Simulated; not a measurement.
# Li2Co2O4, r2SCAN: a self-consistent calculation at fixed positions

Program: an electronic-structure code (development build), plane waves with its own PAW datasets. The cell is strained, with displaced atoms. It was generated, and needn't be a real material.

## Input

Lengths are in Å, energies in eV and positions fractional. Keys for the starting density, mixing and convergence are left out.

```yaml
crystal:
  lattice:
    - [4.137103, 2.401086, 0.005844]
    - [-1.452921, 2.529061, -0.037715]
    - [1.415266, 0.748832, 4.705644]
  atoms:
    - { symbol: Li, position: [0.962915, 0.44336, 0.52206] }
    - { symbol: Li, position: [0.549781, 0.072498, 0.501457] }
    - { symbol: Co, position: [0.945517, 0.916455, 0.997533] }
    - { symbol: Co, position: [0.470499, 0.546484, 0.029472] }
    - { symbol: O, position: [0.249966, 0.44464, 0.794688] }
    - { symbol: O, position: [0.73295, 0.028356, 0.808595] }
    - { symbol: O, position: [0.232539, 0.98463, 0.26808] }
    - { symbol: O, position: [0.713547, 0.506679, 0.23778] }
kpoints:
  mp_grid: { grid: [4, 6, 4], shift: [0.5, 0.5, 0.0] }
magnetization:
  spin_polarized: false
scf:
  occupations: { method: methfessel_paxton, width: 0.0316 }
  lower_state_search: "off"
hamiltonian:
  pseudopotentials: { kind: paw }
  xc: r2scan
basis:
  ecutwfc: 500
```

## Result

- Free energy: -12948.3554 eV per cell, -1618.5444 eV per atom (its zero depends on the PAW datasets)
- Energy extrapolated to zero smearing: -12948.3554 eV per cell
- Valence electrons: 64
- k-points at the start of the run: 48
- Spin: not polarised

Electrons near each atom are the smooth valence density's integral over a sphere (radii in Å: Li 1.40, Co 1.39, O 0.95). The spheres may overlap, only waves up to 11 Å⁻¹ are summed, and the values aren't ionic charges.

| Atom | Electrons |
|---|---|
| Li 1 | 3.49 |
| Li 2 | 3.86 |
| Co 3 | 18.08 |
| Co 4 | 18.03 |
| O 5 | 5.71 |
| O 6 | 5.92 |
| O 7 | 5.69 |
| O 8 | 5.84 |

Long-wave Fourier components of the smooth valence density, as its integral over the cell times exp(-iG·r), in electrons:

| h k l | d, Å | Re | Im |
|---|---|---|---|
| 0 0 1 | 4.702 | 27.7 | -2.69 |
| 1 0 0 | 4.527 | -1.75 | 3.20 |
| 1 0 1 | 3.963 | -1.22 | 5.49 |
| 0 1 0 | 2.916 | -1.01 | 6.59 |
| 1 0 -1 | 2.835 | -0.13 | -0.58 |
| 0 1 -1 | 2.508 | -4.24 | 7.50 |
| 1 1 0 | 2.466 | 16.2 | 7.44 |
| 0 1 1 | 2.450 | 1.79 | 11.4 |
| 1 -1 0 | 2.437 | 18.8 | 2.80 |
| 1 0 2 | 2.433 | 1.14 | 6.86 |
| 1 -1 1 | 2.361 | 10.5 | 2.70 |
| 2 0 1 | 2.359 | 12.2 | 9.07 |
| 0 0 2 | 2.351 | 11.1 | 0.66 |
| 1 1 1 | 2.337 | 5.59 | 4.79 |

This state isn't known to be the ground state.
